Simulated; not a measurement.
# Ga2IIr, PBE: a self-consistent calculation at fixed positions

Program: an electronic-structure code (development build), plane waves with its own PAW datasets. The cell is a known structure type with other elements put in, then strained and with its atoms displaced. It was generated, and needn't be a real material.

## Input

Lengths are in Å, energies in eV and positions fractional. Keys for the starting density, mixing and convergence are left out.

```yaml
crystal:
  lattice:
    - [0.022796, 3.372672, 3.407314]
    - [3.387406, 0.018249, 3.411861]
    - [3.403624, 3.393438, 0.00203]
  atoms:
    - { symbol: Ga, position: [0.289365, 0.207766, 0.181154] }
    - { symbol: Ga, position: [0.779339, 0.762755, 0.762203] }
    - { symbol: I, position: [0.499156, 0.514243, 0.545136] }
    - { symbol: Ir, position: [0.057183, 0.965539, 0.993674] }
kpoints:
  mp_grid: { grid: [5, 5, 5], shift: [0.0, 0.0, 0.0] }
magnetization:
  spin_polarized: false
scf:
  occupations: { method: fermi_dirac }
  lower_state_search: "off"
hamiltonian:
  pseudopotentials: { kind: paw }
  xc: pbe
basis:
  ecutwfc: 420
```

## Result

- Free energy: -27011.0003 eV per cell, -6752.7501 eV per atom (its zero depends on the PAW datasets)
- Energy extrapolated to zero smearing: -27010.9437 eV per cell
- Valence electrons: 60
- k-points at the start of the run: 63
- Spin: not polarised

Electrons near each atom are the smooth valence density's integral over a sphere (radii in Å: Ga 1.40, I 1.40, Ir 1.40). The spheres may overlap, only waves up to 11 Å⁻¹ are summed, and the values aren't ionic charges.

| Atom | Electrons |
|---|---|
| Ga 1 | 12.09 |
| Ga 2 | 11.96 |
| I 3 | 15.10 |
| Ir 4 | 15.77 |

Long-wave Fourier components of the smooth valence density, as its integral over the cell times exp(-iG·r), in electrons:

| h k l | d, Å | Re | Im |
|---|---|---|---|
| 1 1 1 | 3.930 | -6.96 | 2.62 |
| 0 0 1 | 3.927 | 5.76 | 4.77 |
| 0 1 0 | 3.901 | 3.46 | 4.03 |
| 1 0 0 | 3.894 | -1.22 | -4.25 |
| 1 1 0 | 3.409 | 3.14 | -0.18 |
| 0 1 1 | 3.384 | 4.20 | -5.91 |
| 1 0 1 | 3.374 | 2.38 | -5.83 |
| 1 2 1 | 2.404 | 28.0 | -0.78 |
| 1 1 2 | 2.403 | 26.2 | -2.53 |
| 1 0 -1 | 2.399 | 28.7 | -6.46 |
| 0 1 -1 | 2.399 | 31.1 | 1.55 |
| 2 1 1 | 2.397 | 28.8 | -8.62 |
| 1 -1 0 | 2.376 | 28.9 | -8.00 |
| 2 2 1 | 2.055 | 6.93 | 0.97 |

This state isn't known to be the ground state.
